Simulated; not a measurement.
# F6Pd2O2K2, a composed functional: a self-consistent calculation at fixed positions

Program: an electronic-structure code (development build), plane waves with its own PAW datasets. The cell is a slab in vacuum. It was generated, and needn't be a real material.

## Input

Lengths are in Å, energies in eV and positions fractional. Keys for the starting density, mixing and convergence are left out.

```yaml
crystal:
  lattice:
    - [7.477087, 0.0, 0.0]
    - [-1.237254, 4.36531, 0.0]
    - [0.0, 0.0, 22.07588666]
  atoms:
    - { symbol: F, position: [0.411975, 0.491402, 0.53277961] }
    - { symbol: F, position: [0.626508, 0.569664, 0.3850355] }
    - { symbol: Pd, position: [0.224624, 0.15469, 0.55379034] }
    - { symbol: Pd, position: [0.825106, 0.975386, 0.40814888] }
    - { symbol: F, position: [0.229793, 0.093341, 0.47081629] }
    - { symbol: F, position: [0.853186, 0.043986, 0.6149645] }
    - { symbol: O, position: [0.435569, 0.042317, 0.56699723] }
    - { symbol: O, position: [0.623464, 0.088726, 0.42264998] }
    - { symbol: K, position: [0.290234, 0.66164, 0.40250469] }
    - { symbol: K, position: [0.7552, 0.454435, 0.54989982] }
    - { symbol: F, position: [0.108477, 0.757276, 0.576681] }
    - { symbol: F, position: [0.969052, 0.360035, 0.43060813] }
kpoints:
  mp_grid: { grid: [3, 4, 1], shift: [0.0, 0.5, 0.0] }
magnetization:
  spin_polarized: false
scf:
  occupations: { method: fermi_dirac, width: 0.0454 }
  lower_state_search: "off"
hamiltonian:
  pseudopotentials: { kind: paw }
  xc:
    exchange: { pbe: { weight: 1.0, kappa: 0.55, mu: 0.1476 } }
    correlation: lyp
efield:
  axis: 3
  dipole_correction: true
basis:
  ecutwfc: 420
```

## Result

- Free energy: -22781.1815 eV per cell, -1898.4318 eV per atom (its zero depends on the PAW datasets)
- Energy extrapolated to zero smearing: -22781.1028 eV per cell
- Valence electrons: 108
- k-points at the start of the run: 6
- Spin: not polarised

Electrons near each atom are the smooth valence density's integral over a sphere (radii in Å: F 0.96, Pd 1.40, O 0.95, K 1.40). The spheres may overlap, only waves up to 11 Å⁻¹ are summed, and the values aren't ionic charges.

| Atom | Electrons |
|---|---|
| F 1 | 6.70 |
| F 2 | 6.59 |
| Pd 3 | 18.12 |
| Pd 4 | 17.74 |
| F 5 | 6.67 |
| F 6 | 6.50 |
| O 7 | 5.41 |
| O 8 | 5.48 |
| K 9 | 7.83 |
| K 10 | 7.82 |
| F 11 | 6.68 |
| F 12 | 6.71 |

Long-wave Fourier components of the smooth valence density, as its integral over the cell times exp(-iG·r), in electrons:

| h k l | d, Å | Re | Im |
|---|---|---|---|
| 0 0 1 | 22.076 | -94.7 | -5.95 |
| 0 0 2 | 11.038 | 60.2 | 7.73 |
| 0 0 3 | 7.359 | -17.2 | -3.33 |
| 1 0 0 | 7.194 | 5.18 | -2.07 |
| 1 0 1 | 6.840 | 6.82 | 6.99 |
| 1 0 -1 | 6.840 | -15.1 | 2.85 |
| 1 0 2 | 6.027 | -17.8 | -13.6 |
| 1 0 -2 | 6.027 | 20.5 | -9.91 |
| 0 0 4 | 5.519 | -19.8 | -6.09 |
| 1 0 3 | 5.144 | 25.1 | 17.0 |
| 1 0 -3 | 5.144 | -20.3 | 19.9 |
| 0 0 5 | 4.415 | 41.0 | 16.9 |
| 1 0 4 | 4.379 | -26.9 | -14.2 |
| 1 0 -4 | 4.379 | 15.1 | -27.4 |

This state isn't known to be the ground state.
